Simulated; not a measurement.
# Si2, revPBE: a self-consistent calculation at fixed positions

Program: an electronic-structure code (development build), plane waves with its own PAW datasets. The cell is strained, with displaced atoms. It was generated, and needn't be a real material.

## Input

Lengths are in Å, energies in eV and positions fractional. Keys for the starting density, mixing and convergence are left out.

```yaml
crystal:
  lattice:
    - [0.141512, 2.591553, 2.597206]
    - [2.781781, 0.043043, 2.695675]
    - [2.722122, 2.630362, 0.102703]
  atoms:
    - { symbol: Si, position: [0.949855, 0.003719, 0.043645] }
    - { symbol: Si, position: [0.233909, 0.245352, 0.278742] }
kpoints:
  mp_grid: { grid: [6, 6, 6], shift: [0.0, 0.0, 0.0] }
magnetization:
  spin_polarized: false
scf:
  occupations: { method: cold, width: 0.0281 }
  lower_state_search: "off"
hamiltonian:
  pseudopotentials: { kind: paw }
  xc: revpbe
basis:
  ecutwfc: 420
```

## Result

- Free energy: -1275.4678 eV per cell, -637.7339 eV per atom (its zero depends on the PAW datasets)
- Energy extrapolated to zero smearing: -1275.4678 eV per cell
- Valence electrons: 8
- k-points at the start of the run: 112
- Spin: not polarised

Electrons near each atom are the smooth valence density's integral over a sphere (radii in Å: Si 1.40). The spheres may overlap, only waves up to 11 Å⁻¹ are summed, and the values aren't ionic charges.

| Atom | Electrons |
|---|---|
| Si 1 | 3.86 |
| Si 2 | 3.86 |

Long-wave Fourier components of the smooth valence density, as its integral over the cell times exp(-iG·r), in electrons:

| h k l | d, Å | Re | Im |
|---|---|---|---|
| 1 1 1 | 3.134 | 1.36 | 1.31 |
| 0 1 0 | 3.067 | 1.25 | -1.25 |
| 0 0 1 | 2.978 | 0.87 | -1.39 |
| 1 0 0 | 2.920 | 1.10 | -0.72 |
| 0 1 1 | 2.674 | -0.03 | -0.11 |
| 1 1 0 | 2.590 | -0.03 | 0.12 |
| 1 0 1 | 2.588 | 0.00 | 0.13 |
| 1 1 2 | 1.889 | -0.08 | 0.02 |
| 1 -1 0 | 1.832 | -0.23 | -0.05 |
| 0 1 -1 | 1.831 | -0.15 | -0.04 |
| 2 1 1 | 1.831 | -0.21 | -0.04 |
| 1 0 -1 | 1.793 | -0.26 | -0.12 |
| 1 2 2 | 1.653 | -0.17 | 0.28 |
| 0 2 1 | 1.623 | -0.31 | -0.20 |

This state isn't known to be the ground state.
